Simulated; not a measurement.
# F6FeLi, PBE +U: a self-consistent calculation at fixed positions

Program: an electronic-structure code (development build), plane waves with its own PAW datasets. The cell is a known structure type with other elements put in, then strained and with its atoms displaced. It was generated, and needn't be a real material.

## Input

Lengths are in Å, energies in eV and positions fractional. Keys for the starting density, mixing and convergence are left out.

```yaml
crystal:
  lattice:
    - [5.220504, 0.01205, 0.045757]
    - [-2.599816, 4.535169, 0.004941]
    - [-2.567174, 1.535507, 4.442036]
  atoms:
    - { symbol: F, position: [0.337194, 0.238309, 0.226033] }
    - { symbol: F, position: [0.737004, 0.850483, 0.232184] }
    - { symbol: F, position: [0.181531, 0.637283, 0.294264] }
    - { symbol: F, position: [0.634918, 0.745782, 0.737832] }
    - { symbol: F, position: [0.288232, 0.209069, 0.742488] }
    - { symbol: F, position: [0.822469, 0.371286, 0.692367] }
    - { symbol: Fe, position: [0.994433, 0.009538, 0.002474] }
    - { symbol: Li, position: [0.498437, 0.484814, 0.534914] }
kpoints:
  mp_grid: { grid: [4, 4, 4], shift: [0.5, 0.5, 0.5] }
magnetization:
  spin_polarized: true
scf:
  occupations: { method: gaussian, width: 0.016 }
hamiltonian:
  pseudopotentials: { kind: paw }
  xc: pbe
  hubbard:
    projectors: all-electron-ortho-atomic
    sites:
      - { species: Fe, l: d, u_eff: 6.37 }
      - { species: F, l: p, u_eff: 0.0 }
    v: [{ species: [Fe, F], l: [d, p], v: 1.14, r_cut: 2.188 }]
basis:
  ecutwfc: 420
```

## Result

- Free energy: -9529.6540 eV per cell, -1191.2068 eV per atom (its zero depends on the PAW datasets)
- Energy extrapolated to zero smearing: -9529.6533 eV per cell
- Valence electrons: 61
- k-points at the start of the run: 32
- Spin: collinear
- Total spin moment of the cell: about -3.0 μB

Electrons near each atom are the smooth valence density's integral over a sphere (radii in Å: F 0.96, Fe 1.40, Li 1.40). The spheres may overlap, only waves up to 11 Å⁻¹ are summed, and the values aren't ionic charges. The spin moments are the program's own, from other spheres that don't overlap.

| Atom | Electrons | Spin moment, μB |
|---|---|---|
| F 1 | 6.61 | -0.01 |
| F 2 | 6.61 | 0.02 |
| F 3 | 6.53 | 0.29 |
| F 4 | 6.56 | 0.22 |
| F 5 | 6.59 | 0.23 |
| F 6 | 6.58 | 0.16 |
| Fe 7 | 15.55 | -3.54 |
| Li 8 | 5.68 | 0.00 |

Long-wave Fourier components of the smooth valence density, as its integral over the cell times exp(-iG·r), in electrons:

| h k l | d, Å | Re | Im |
|---|---|---|---|
| 0 0 1 | 4.455 | 7.69 | 0.24 |
| 1 0 0 | 4.322 | 6.58 | -0.11 |
| 0 1 0 | 4.284 | 7.78 | -1.75 |
| 1 -1 -1 | 4.267 | 12.1 | 0.36 |
| 0 1 1 | 3.777 | 24.2 | -4.19 |
| 1 -1 0 | 3.758 | 21.9 | 2.23 |
| 1 0 -1 | 3.715 | 20.3 | 2.27 |
| 1 0 1 | 2.718 | 3.69 | -2.20 |
| 0 1 -1 | 2.675 | 8.33 | 2.22 |
| 1 -1 -2 | 2.675 | 5.32 | 3.18 |
| 1 1 0 | 2.624 | -1.64 | 1.16 |
| 1 -2 -1 | 2.614 | 1.95 | 3.88 |
| 2 -1 -1 | 2.610 | -2.11 | 2.53 |
| 0 1 2 | 2.316 | 4.40 | -0.40 |

This state isn't known to be the ground state.
